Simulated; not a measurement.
# Cu6S4K2, a composed functional: a self-consistent calculation at fixed positions

Program: an electronic-structure code (development build), plane waves with its own PAW datasets. The cell matches entry 7221193 of the Crystallography Open Database, at 1.017 times its volume per atom.

## Input

Lengths are in Å, energies in eV and positions fractional. Keys for the starting density, mixing and convergence are left out.

```yaml
crystal:
  lattice:
    - [7.42859587, 1.98424418, 0.0]
    - [7.42859587, -1.98424418, 0.0]
    - [3.28115342, 0.0, -7.54615203]
  atoms:
    - { symbol: Cu, position: [0.0606, 0.0606, 0.5979] }
    - { symbol: Cu, position: [0.9394, 0.9394, 0.4021] }
    - { symbol: S, position: [0.1953, 0.1953, 0.3153] }
    - { symbol: S, position: [0.8047, 0.8047, 0.6847] }
    - { symbol: Cu, position: [0.6884, 0.6884, 0.5735] }
    - { symbol: Cu, position: [0.3116, 0.3116, 0.4265] }
    - { symbol: K, position: [0.1346, 0.1346, 0.9567] }
    - { symbol: K, position: [0.8654, 0.8654, 0.0433] }
    - { symbol: Cu, position: [0.5964, 0.5964, 0.3564] }
    - { symbol: Cu, position: [0.4036, 0.4036, 0.6436] }
    - { symbol: S, position: [0.5204, 0.5204, 0.7605] }
    - { symbol: S, position: [0.4796, 0.4796, 0.2395] }
kpoints:
  mp_grid: { grid: [5, 5, 3], shift: [0.5, 0.5, 0.5] }
magnetization:
  spin_polarized: false
scf:
  occupations: { method: fermi_dirac }
  lower_state_search: "off"
hamiltonian:
  pseudopotentials: { kind: paw }
  xc: { exchange: { rpbe: 0.42, slater: 0.58 }, correlation: pbe }
basis:
  ecutwfc: 420
```

## Result

- Free energy: -45923.9503 eV per cell, -3826.9959 eV per atom (its zero depends on the PAW datasets)
- Energy extrapolated to zero smearing: -45923.9456 eV per cell
- Valence electrons: 156
- k-points at the start of the run: 24
- Spin: not polarised

Electrons near each atom are the smooth valence density's integral over a sphere (radii in Å: Cu 1.40, S 1.32, K 1.40). The spheres may overlap, only waves up to 11 Å⁻¹ are summed, and the values aren't ionic charges.

| Atom | Electrons |
|---|---|
| Cu 1 | 18.65 |
| Cu 2 | 18.65 |
| S 3 | 5.35 |
| S 4 | 5.35 |
| Cu 5 | 18.64 |
| Cu 6 | 18.64 |
| K 7 | 7.85 |
| K 8 | 7.85 |
| Cu 9 | 18.59 |
| Cu 10 | 18.59 |
| S 11 | 5.40 |
| S 12 | 5.40 |

Long-wave Fourier components of the smooth valence density, as its integral over the cell times exp(-iG·r), in electrons:

| h k l | d, Å | Re | Im |
|---|---|---|---|
| 0 0 1 | 7.546 | -72.6 | 0.00 |
| 1 1 0 | 6.812 | 13.1 | 0.00 |
| 1 1 1 | 6.510 | -4.10 | 0.00 |
| 1 1 -1 | 4.279 | -4.00 | 0.00 |
| 1 1 2 | 4.057 | -12.7 | 0.00 |
| 0 1 0 | 3.810 | -5.37 | 0.00 |
| 1 0 0 | 3.810 | -5.37 | 0.00 |
| 0 0 2 | 3.773 | 20.5 | 0.00 |
| 2 2 1 | 3.708 | -1.66 | 0.00 |
| 0 1 1 | 3.565 | 12.2 | 0.00 |
| 1 0 1 | 3.565 | 12.2 | 0.00 |
| 2 2 0 | 3.406 | -24.9 | 0.00 |
| 0 1 -1 | 3.258 | 4.56 | 0.00 |
| 1 0 -1 | 3.258 | 4.56 | 0.00 |

This state isn't known to be the ground state.
